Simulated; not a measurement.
# Mn2, PBE: a self-consistent calculation at fixed positions

Program: an electronic-structure code (development build), plane waves with its own PAW datasets. The cell is a known structure type with other elements put in, at an estimated volume. It was generated, and needn't be a real material.

## Input

Lengths are in Å, energies in eV and positions fractional. Keys for the starting density, mixing and convergence are left out.

```yaml
crystal:
  lattice:
    - [2.94845563, 0.0, 0.0]
    - [0.0, 2.94845563, 0.0]
    - [0.0, 0.0, 2.94845563]
  atoms:
    - { symbol: Mn, position: [0.0, 0.0, 0.0], spin: 3.87, spin_axis: [0.0, 0.0, 1.0] }
    - { symbol: Mn, position: [0.5, 0.5, 0.5], spin: 3.87, spin_axis: [0.86603, 0.0, 0.5] }
kpoints:
  mp_grid: { grid: [6, 6, 6], shift: [0.5, 0.5, 0.5] }
magnetization:
  noncollinear: true
  spin_orbit: false
scf:
  occupations: { method: fermi_dirac }
hamiltonian:
  pseudopotentials: { kind: paw }
  xc: pbe
basis:
  ecutwfc: 420
```

## Result

The moments were held by a constraint that the input above leaves out: spin_locking {"lock_directions": true}.

- Free energy: -7797.1414 eV per cell, -3898.5707 eV per atom (its zero depends on the PAW datasets)
- Energy extrapolated to zero smearing: -7797.0688 eV per cell
- Valence electrons: 30
- k-points at the start of the run: 10
- Spin: spinor wavefunctions
- Total spin moment of the cell: about (1.3, 0.0, 2.3) μB

Electrons near each atom are the smooth valence density's integral over a sphere (radii in Å: Mn 1.40). The spheres may overlap, only waves up to 11 Å⁻¹ are summed, and the values aren't ionic charges. The spin moments are the program's own, under a smooth weight round each atom that overlaps its neighbours', so an atom can show some of a neighbour's spin and they needn't add up to the total.

| Atom | Electrons | Spin moment (x, y, z), μB |
|---|---|---|
| Mn 1 | 14.69 | 0.03, 0.00, 1.44 |
| Mn 2 | 14.69 | 1.24, 0.00, 0.74 |

Long-wave Fourier components of the smooth valence density, as its integral over the cell times exp(-iG·r), in electrons:

| h k l | d, Å | Re | Im |
|---|---|---|---|
| 0 1 1 | 2.085 | 15.5 | 0.00 |
| 0 1 -1 | 2.085 | 15.5 | 0.00 |
| 1 0 1 | 2.085 | 15.5 | 0.00 |
| 1 0 -1 | 2.085 | 15.5 | 0.00 |
| 1 1 0 | 2.085 | 15.5 | 0.00 |
| 1 -1 0 | 2.085 | 15.5 | 0.00 |
| 0 0 2 | 1.474 | 10.1 | 0.00 |
| 0 2 0 | 1.474 | 10.1 | 0.00 |
| 2 0 0 | 1.474 | 10.1 | 0.00 |
| 1 1 2 | 1.204 | 6.86 | 0.00 |
| 1 1 -2 | 1.204 | 6.86 | 0.00 |
| 1 2 1 | 1.204 | 6.86 | 0.00 |
| 1 2 -1 | 1.204 | 6.86 | 0.00 |
| 1 -2 1 | 1.204 | 6.86 | 0.00 |
